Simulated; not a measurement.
# As, a composed functional: a self-consistent calculation at fixed positions

Program: an electronic-structure code (development build), plane waves with its own PAW datasets. The system is an isolated atom, molecule or cluster in a periodic box.

## Input

Lengths are in Å, energies in eV and positions fractional. Keys for the starting density, mixing and convergence are left out.

```yaml
crystal:
  lattice:
    - [9.701601, 0.0, 0.0]
    - [0.0, 10.342656, 0.0]
    - [0.0, 0.0, 11.402824]
  atoms:
    - { symbol: As, position: [0.035647, 0.210843, 0.895048] }
kpoints:
  mp_grid: { grid: [1, 1, 1], shift: [0.0, 0.0, 0.0] }
magnetization:
  spin_polarized: false
scf:
  occupations: { method: fermi_dirac }
  lower_state_search: "off"
hamiltonian:
  pseudopotentials: { kind: paw }
  xc: { exchange: pbe, correlation: pbe }
basis:
  ecutwfc: 420
```

## Result

- Free energy: -4851.8828 eV per cell, -4851.8828 eV per atom (its zero depends on the PAW datasets)
- Energy extrapolated to zero smearing: -4851.6749 eV per cell
- Valence electrons: 15
- k-points at the start of the run: 1
- Spin: not polarised

Electrons near each atom are the smooth valence density's integral over a sphere (radii in Å: As 1.40). The spheres may overlap, only waves up to 11 Å⁻¹ are summed, and the values aren't ionic charges.

| Atom | Electrons |
|---|---|
| As 1 | 13.43 |

Long-wave Fourier components of the smooth valence density, as its integral over the cell times exp(-iG·r), in electrons:

| h k l | d, Å | Re | Im |
|---|---|---|---|
| 0 0 1 | 11.403 | 11.4 | 8.85 |
| 0 1 0 | 10.343 | 3.49 | -13.9 |
| 1 0 0 | 9.702 | 13.9 | -3.17 |
| 0 1 1 | 7.661 | 10.9 | -8.55 |
| 0 1 -1 | 7.661 | -5.57 | -12.7 |
| 1 0 1 | 7.389 | 12.5 | 5.81 |
| 1 0 -1 | 7.389 | 8.74 | -10.6 |
| 1 1 0 | 7.076 | 0.30 | -13.7 |
| 1 -1 0 | 7.076 | 6.20 | 12.2 |
| 1 1 1 | 6.012 | 8.34 | -10.3 |
| 1 1 -1 | 6.012 | -7.88 | -10.6 |
| 1 -1 1 | 6.012 | -2.49 | 13.0 |
| 1 -1 -1 | 6.012 | 12.0 | 5.66 |
| 0 0 2 | 5.701 | 3.26 | 12.7 |

This state isn't known to be the ground state.
